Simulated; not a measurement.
# Si4Eu2, PBE +U: a self-consistent calculation at fixed positions

Program: an electronic-structure code (development build), plane waves with its own PAW datasets. The cell is a known structure type with other elements put in, then strained and with its atoms displaced. It was generated, and needn't be a real material.

## Input

Lengths are in Å, energies in eV and positions fractional. Keys for the starting density, mixing and convergence are left out.

```yaml
crystal:
  lattice:
    - [0.013758, 4.169649, 0.005697]
    - [4.167125, 0.013758, 0.006564]
    - [2.079616, 2.082308, -6.909588]
  atoms:
    - { symbol: Si, position: [0.438839, 0.408511, 0.170036] }
    - { symbol: Si, position: [0.137803, 0.656702, 0.676082] }
    - { symbol: Si, position: [0.321144, 0.874584, 0.337994] }
    - { symbol: Si, position: [0.602861, 0.505755, 0.842872] }
    - { symbol: Eu, position: [0.017496, 0.982658, 0.98312], spin: 7.0 }
    - { symbol: Eu, position: [0.743505, 0.233145, 0.504519], spin: -7.0 }
kpoints:
  mp_grid: { grid: [5, 5, 3], shift: [0.5, 0.0, 0.5] }
magnetization:
  spin_polarized: true
scf:
  occupations: { method: gaussian, width: 0.1421 }
hamiltonian:
  pseudopotentials: { kind: paw }
  xc: pbe
  hubbard:
    projectors: all-electron-ortho-atomic
    sites: [{ species: Eu, l: f, u_eff: 3.76 }]
basis:
  ecutwfc: 420
```

## Result

- Free energy: -20077.9757 eV per cell, -3346.3293 eV per atom (its zero depends on the PAW datasets)
- Energy extrapolated to zero smearing: -20077.9653 eV per cell
- Valence electrons: 50
- k-points at the start of the run: 38
- Spin: collinear
- Total spin moment of the cell: about 0.0 μB

Electrons near each atom are the smooth valence density's integral over a sphere (radii in Å: Si 1.40, Eu 1.40). The spheres may overlap, only waves up to 11 Å⁻¹ are summed, and the values aren't ionic charges. The spin moments are the program's own, from other spheres that don't overlap.

| Atom | Electrons | Spin moment, μB |
|---|---|---|
| Si 1 | 3.59 | -0.01 |
| Si 2 | 3.60 | 0.01 |
| Si 3 | 3.55 | 0.01 |
| Si 4 | 3.64 | 0.00 |
| Eu 5 | 14.96 | 6.74 |
| Eu 6 | 14.95 | -6.76 |

Long-wave Fourier components of the smooth valence density, as its integral over the cell times exp(-iG·r), in electrons:

| h k l | d, Å | Re | Im |
|---|---|---|---|
| 0 0 1 | 6.916 | 0.11 | 2.02 |
| 1 0 0 | 3.995 | 8.56 | 7.92 |
| 0 1 0 | 3.993 | 9.96 | -8.67 |
| 1 0 1 | 3.989 | 8.52 | -8.02 |
| 0 1 1 | 3.986 | 7.42 | 10.3 |
| 0 0 2 | 3.458 | 18.5 | 1.96 |
| 1 0 -1 | 3.097 | 10.4 | -12.3 |
| 0 1 -1 | 3.096 | 8.11 | 10.2 |
| 1 0 2 | 3.088 | 9.94 | 10.9 |
| 0 1 2 | 3.087 | 10.4 | -6.36 |
| 1 1 1 | 2.957 | 0.02 | 0.11 |
| 1 -1 0 | 2.938 | -0.35 | -2.77 |
| 1 1 0 | 2.723 | 19.2 | 1.47 |
| 1 1 2 | 2.715 | 19.0 | 2.62 |

This state isn't known to be the ground state.
